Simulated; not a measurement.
# La2S2, BLYP: a self-consistent calculation at fixed positions

Program: an electronic-structure code (development build), plane waves with its own PAW datasets. The cell is strained, with displaced atoms. It was generated, and needn't be a real material.

## Input

Lengths are in Å, energies in eV and positions fractional. Keys for the starting density, mixing and convergence are left out.

```yaml
crystal:
  lattice:
    - [-2.891286, 0.047259, 2.94718]
    - [2.968252, 0.041231, 3.024146]
    - [-0.006028, 5.899208, 0.088491]
  atoms:
    - { symbol: La, position: [0.98408, 0.020043, 0.972763] }
    - { symbol: La, position: [0.476813, 0.475793, 0.498335] }
    - { symbol: S, position: [0.04727, 0.991906, 0.495345] }
    - { symbol: S, position: [0.498842, 0.45498, 0.981179] }
kpoints:
  mp_grid: { grid: [4, 4, 3], shift: [0.5, 0.5, 0.0] }
magnetization:
  spin_polarized: false
scf:
  occupations: { method: fermi_dirac }
  lower_state_search: "off"
hamiltonian:
  pseudopotentials: { kind: paw }
  xc: blyp
basis:
  ecutwfc: 420
```

## Result

- Free energy: -14359.3414 eV per cell, -3589.8353 eV per atom (its zero depends on the PAW datasets)
- Energy extrapolated to zero smearing: -14359.3037 eV per cell
- Valence electrons: 34
- k-points at the start of the run: 24
- Spin: not polarised

Electrons near each atom are the smooth valence density's integral over a sphere (radii in Å: La 1.40, S 1.32). The spheres may overlap, only waves up to 11 Å⁻¹ are summed, and the values aren't ionic charges.

| Atom | Electrons |
|---|---|
| La 1 | 8.29 |
| La 2 | 8.29 |
| S 3 | 5.50 |
| S 4 | 5.50 |

Long-wave Fourier components of the smooth valence density, as its integral over the cell times exp(-iG·r), in electrons:

| h k l | d, Å | Re | Im |
|---|---|---|---|
| 0 0 1 | 5.897 | -0.15 | 1.77 |
| 0 1 0 | 4.236 | 0.18 | -2.73 |
| 1 0 0 | 4.127 | -0.13 | -1.51 |
| 0 1 1 | 3.472 | 3.55 | -0.55 |
| 1 0 1 | 3.418 | 3.17 | 2.57 |
| 0 1 -1 | 3.409 | 3.02 | -1.37 |
| 1 0 -1 | 3.346 | 3.29 | 1.70 |
| 1 1 0 | 2.984 | 13.0 | 1.18 |
| 0 0 2 | 2.949 | 12.8 | 2.16 |
| 1 -1 0 | 2.929 | 12.6 | -0.77 |
| 1 1 1 | 2.695 | -0.01 | 0.86 |
| 1 1 -1 | 2.631 | 0.12 | -0.58 |
| 1 -1 1 | 2.626 | -0.17 | 1.53 |
| 1 -1 -1 | 2.620 | -0.03 | 0.16 |

This state isn't known to be the ground state.
